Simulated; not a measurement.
# Cd4As6Br2P, a composed functional: a self-consistent calculation at fixed positions

Program: an electronic-structure code (development build), plane waves with its own PAW datasets. The cell is a crystal's, with a point defect. It was generated, and needn't be a real material.

## Input

Lengths are in Å, energies in eV and positions fractional. Keys for the starting density, mixing and convergence are left out.

```yaml
crystal:
  lattice:
    - [4.226144, 4.801101, 0.000389]
    - [4.220447, -4.796083, -0.000396]
    - [1.595359, 0.000294, -7.978379]
  atoms:
    - { symbol: Cd, position: [0.154699, 0.849908, 0.013031] }
    - { symbol: Cd, position: [0.843363, 0.151619, 0.490705] }
    - { symbol: Cd, position: [0.649743, 0.377105, 0.91627] }
    - { symbol: Cd, position: [0.35045, 0.648157, 0.413716] }
    - { symbol: As, position: [0.169432, 0.040641, 0.688283] }
    - { symbol: As, position: [0.068262, 0.170371, 0.182466] }
    - { symbol: As, position: [0.02864, 0.460392, 0.966816] }
    - { symbol: As, position: [0.440727, 0.018224, 0.461555] }
    - { symbol: As, position: [0.431194, 0.304363, 0.246215] }
    - { symbol: As, position: [0.325773, 0.413314, 0.735933] }
    - { symbol: Br, position: [0.617118, 0.88094, 0.962664] }
    - { symbol: Br, position: [0.893945, 0.619702, 0.455287] }
    - { symbol: P, position: [0.385468, 0.793883, 0.721206] }
kpoints:
  mp_grid: { grid: [3, 3, 3], shift: [0.5, 0.5, 0.5] }
magnetization:
  spin_polarized: false
scf:
  occupations: { method: fermi_dirac }
  lower_state_search: "off"
hamiltonian:
  pseudopotentials: { kind: paw }
  xc: { exchange: rpw86, correlation: pbe }
total_charge: 2
basis:
  ecutwfc: 420
```

## Result

- Free energy: -68958.8225 eV per cell, -5304.5248 eV per atom (its zero depends on the PAW datasets)
- Energy extrapolated to zero smearing: -68958.7497 eV per cell
- Valence electrons: 187
- k-points at the start of the run: 14
- Spin: not polarised

Electrons near each atom are the smooth valence density's integral over a sphere (radii in Å: Cd 1.40, As 1.40, Br 1.40, P 1.39). The spheres may overlap, only waves up to 11 Å⁻¹ are summed, and the values aren't ionic charges.

| Atom | Electrons |
|---|---|
| Cd 1 | 18.69 |
| Cd 2 | 18.58 |
| Cd 3 | 18.65 |
| Cd 4 | 18.69 |
| As 5 | 14.18 |
| As 6 | 13.96 |
| As 7 | 14.03 |
| As 8 | 14.32 |
| As 9 | 13.95 |
| As 10 | 14.01 |
| Br 11 | 5.93 |
| Br 12 | 5.93 |
| P 13 | 4.61 |

Long-wave Fourier components of the smooth valence density, as its integral over the cell times exp(-iG·r), in electrons:

| h k l | d, Å | Re | Im |
|---|---|---|---|
| 0 0 1 | 7.978 | -0.93 | 0.67 |
| 1 0 0 | 6.274 | -2.62 | -37.1 |
| 0 1 0 | 6.267 | 2.11 | -26.2 |
| 1 0 1 | 5.331 | 18.3 | 1.90 |
| 0 1 1 | 5.327 | -22.6 | -5.61 |
| 1 -1 0 | 4.799 | -7.19 | -3.60 |
| 1 0 -1 | 4.611 | 20.4 | 0.49 |
| 0 1 -1 | 4.607 | -17.9 | 5.93 |
| 1 1 0 | 4.141 | 34.3 | -8.17 |
| 1 -1 -1 | 4.112 | -6.21 | -33.3 |
| 1 -1 1 | 4.112 | 11.9 | -31.8 |
| 1 1 1 | 4.011 | 1.79 | -1.19 |
| 0 0 2 | 3.989 | 32.7 | 20.5 |
| 1 0 2 | 3.618 | -0.71 | -0.02 |

This state isn't known to be the ground state.
